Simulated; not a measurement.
# NiTiSb, PBE: a self-consistent calculation at fixed positions

Program: an electronic-structure code (development build), plane waves with its own PAW datasets. The cell matches entry 1539550 of the Crystallography Open Database, at 1.049 times its volume per atom.

## Input

Lengths are in Å, energies in eV and positions fractional. Keys for the starting density, mixing and convergence are left out.

```yaml
crystal:
  lattice:
    - [0.0, 2.986565, 2.986565]
    - [2.986565, 0.0, 2.986565]
    - [2.986565, 2.986565, 0.0]
  atoms:
    - { symbol: Ni, position: [0.0, 0.0, 0.0] }
    - { symbol: Ti, position: [0.25, 0.25, 0.25] }
    - { symbol: Sb, position: [0.75, 0.75, 0.75] }
kpoints:
  mp_grid: { grid: [5, 5, 5], shift: [0.0, 0.0, 0.0] }
magnetization:
  spin_polarized: false
scf:
  occupations: { method: fermi_dirac, width: 0.021 }
  lower_state_search: "off"
hamiltonian:
  pseudopotentials: { kind: paw }
  xc: pbe
basis:
  ecutwfc: 420
```

## Result

- Free energy: -14825.3575 eV per cell, -4941.7858 eV per atom (its zero depends on the PAW datasets)
- Energy extrapolated to zero smearing: -14825.3537 eV per cell
- Valence electrons: 45
- k-points at the start of the run: 10
- Spin: not polarised

Electrons near each atom are the smooth valence density's integral over a sphere (radii in Å: Ni 1.38, Ti 1.40, Sb 1.40). The spheres may overlap, only waves up to 11 Å⁻¹ are summed, and the values aren't ionic charges.

| Atom | Electrons |
|---|---|
| Ni 1 | 18.08 |
| Ti 2 | 10.88 |
| Sb 3 | 13.37 |

Long-wave Fourier components of the smooth valence density, as its integral over the cell times exp(-iG·r), in electrons:

| h k l | d, Å | Re | Im |
|---|---|---|---|
| 0 0 1 | 3.449 | 14.5 | 1.82 |
| 0 1 0 | 3.449 | 14.5 | 1.82 |
| 1 0 0 | 3.449 | 14.5 | 1.82 |
| 1 1 1 | 3.449 | 14.5 | -1.82 |
| 0 1 1 | 2.987 | -2.44 | 0.00 |
| 1 0 1 | 2.987 | -2.44 | 0.00 |
| 1 1 0 | 2.987 | -2.44 | 0.00 |
| 0 1 -1 | 2.112 | 22.3 | 0.00 |
| 1 0 -1 | 2.112 | 22.3 | 0.00 |
| 1 1 2 | 2.112 | 22.3 | 0.00 |
| 1 -1 0 | 2.112 | 22.3 | 0.00 |
| 1 2 1 | 2.112 | 22.3 | 0.00 |
| 2 1 1 | 2.112 | 22.3 | 0.00 |
| 1 1 -1 | 1.801 | 9.42 | 0.92 |

This state isn't known to be the ground state.
